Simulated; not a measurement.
# Br4Be2, PBE: a self-consistent calculation at fixed positions

Program: an electronic-structure code (development build), plane waves with its own PAW datasets. The cell is strained, with displaced atoms. It was generated, and needn't be a real material.

## Input

Lengths are in Å, energies in eV and positions fractional. Keys for the starting density, mixing and convergence are left out.

```yaml
crystal:
  lattice:
    - [0.056638, -0.086092, 5.574668]
    - [5.4343, -0.293866, 0.056903]
    - [2.414305, 5.170165, -2.839686]
  atoms:
    - { symbol: Br, position: [0.140063, 0.083705, 0.247954] }
    - { symbol: Br, position: [0.857987, 0.941911, 0.760183] }
    - { symbol: Br, position: [0.385512, 0.331068, 0.760121] }
    - { symbol: Br, position: [0.613357, 0.656058, 0.207128] }
    - { symbol: Be, position: [0.238941, 0.035144, 0.986517] }
    - { symbol: Be, position: [0.737699, 0.018841, 0.007041] }
kpoints:
  mp_grid: { grid: [4, 4, 4], shift: [0.5, 0.0, 0.0] }
magnetization:
  spin_polarized: false
scf:
  occupations: { method: cold, width: 0.252 }
  lower_state_search: "off"
hamiltonian:
  pseudopotentials: { kind: paw }
  xc: pbe
basis:
  ecutwfc: 420
```

## Result

- Free energy: -11323.8608 eV per cell, -1887.3101 eV per atom (its zero depends on the PAW datasets)
- Energy extrapolated to zero smearing: -11323.8608 eV per cell
- Valence electrons: 32
- k-points at the start of the run: 32
- Spin: not polarised

Electrons near each atom are the smooth valence density's integral over a sphere (radii in Å: Br 1.40, Be 1.31). The spheres may overlap, only waves up to 11 Å⁻¹ are summed, and the values aren't ionic charges.

| Atom | Electrons |
|---|---|
| Br 1 | 6.22 |
| Br 2 | 6.23 |
| Br 3 | 6.18 |
| Br 4 | 6.10 |
| Be 5 | 2.21 |
| Be 6 | 2.30 |

Long-wave Fourier components of the smooth valence density, as its integral over the cell times exp(-iG·r), in electrons:

| h k l | d, Å | Re | Im |
|---|---|---|---|
| 0 0 1 | 5.250 | 4.64 | 0.21 |
| 0 1 0 | 5.031 | 6.12 | -1.28 |
| 1 0 -1 | 4.982 | 0.17 | 1.01 |
| 1 0 0 | 4.864 | -1.21 | 0.05 |
| 0 1 1 | 4.616 | 5.56 | 1.18 |
| 1 1 0 | 3.918 | 0.49 | -0.22 |
| 1 -1 -1 | 3.847 | 2.60 | 0.63 |
| 1 1 -1 | 3.296 | 12.8 | -0.67 |
| 1 -1 0 | 3.187 | 11.9 | 0.29 |
| 0 1 -1 | 3.091 | -1.86 | -0.05 |
| 1 -1 -2 | 3.025 | -10.6 | 0.68 |
| 1 1 1 | 3.003 | -11.1 | -0.23 |
| 1 0 -2 | 3.003 | -0.60 | -0.66 |
| 1 0 1 | 2.926 | -1.23 | 0.33 |

This state isn't known to be the ground state.
